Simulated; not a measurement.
# Ni2TiSn, a composed functional: a self-consistent calculation at fixed positions

Program: an electronic-structure code (development build), plane waves with its own PAW datasets. The cell is a known structure type with other elements put in, at an estimated volume. It was generated, and needn't be a real material.

## Input

Lengths are in Å, energies in eV and positions fractional. Keys for the starting density, mixing and convergence are left out.

```yaml
crystal:
  lattice:
    - [0.0, 3.091749, 3.091749]
    - [3.091749, 0.0, 3.091749]
    - [3.091749, 3.091749, 0.0]
  atoms:
    - { symbol: Ni, position: [0.25, 0.25, 0.25] }
    - { symbol: Ni, position: [0.75, 0.75, 0.75] }
    - { symbol: Ti, position: [0.5, 0.5, 0.5] }
    - { symbol: Sn, position: [0.0, 0.0, 0.0] }
kpoints:
  mp_grid: { grid: [5, 5, 5], shift: [0.0, 0.0, 0.0] }
magnetization:
  spin_polarized: false
scf:
  occupations: { method: gaussian, width: 0.0847 }
  lower_state_search: "off"
hamiltonian:
  pseudopotentials: { kind: paw }
  xc: { exchange: rpw86, correlation: lyp }
basis:
  ecutwfc: 420
```

## Result

- Free energy: -20327.1392 eV per cell, -5081.7848 eV per atom (its zero depends on the PAW datasets)
- Energy extrapolated to zero smearing: -20327.1362 eV per cell
- Valence electrons: 62
- k-points at the start of the run: 10
- Spin: not polarised

Electrons near each atom are the smooth valence density's integral over a sphere (radii in Å: Ni 1.38, Ti 1.40, Sn 1.40). The spheres may overlap, only waves up to 11 Å⁻¹ are summed, and the values aren't ionic charges.

| Atom | Electrons |
|---|---|
| Ni 1 | 17.83 |
| Ni 2 | 17.83 |
| Ti 3 | 10.82 |
| Sn 4 | 12.42 |

Long-wave Fourier components of the smooth valence density, as its integral over the cell times exp(-iG·r), in electrons:

| h k l | d, Å | Re | Im |
|---|---|---|---|
| 0 1 0 | 3.570 | 1.08 | 0.00 |
| 1 0 0 | 3.570 | 1.08 | 0.00 |
| 0 0 1 | 3.570 | 1.08 | 0.00 |
| 1 1 1 | 3.570 | 1.08 | 0.00 |
| 0 1 1 | 3.092 | -11.9 | 0.00 |
| 1 0 1 | 3.092 | -11.9 | 0.00 |
| 1 1 0 | 3.092 | -11.9 | 0.00 |
| 1 -1 0 | 2.186 | 33.7 | 0.00 |
| 0 1 -1 | 2.186 | 33.7 | 0.00 |
| 1 0 -1 | 2.186 | 33.7 | 0.00 |
| 1 1 2 | 2.186 | 33.7 | 0.00 |
| 1 2 1 | 2.186 | 33.7 | 0.00 |
| 2 1 1 | 2.186 | 33.7 | 0.00 |
| 1 -1 1 | 1.864 | 0.33 | 0.00 |

This state isn't known to be the ground state.
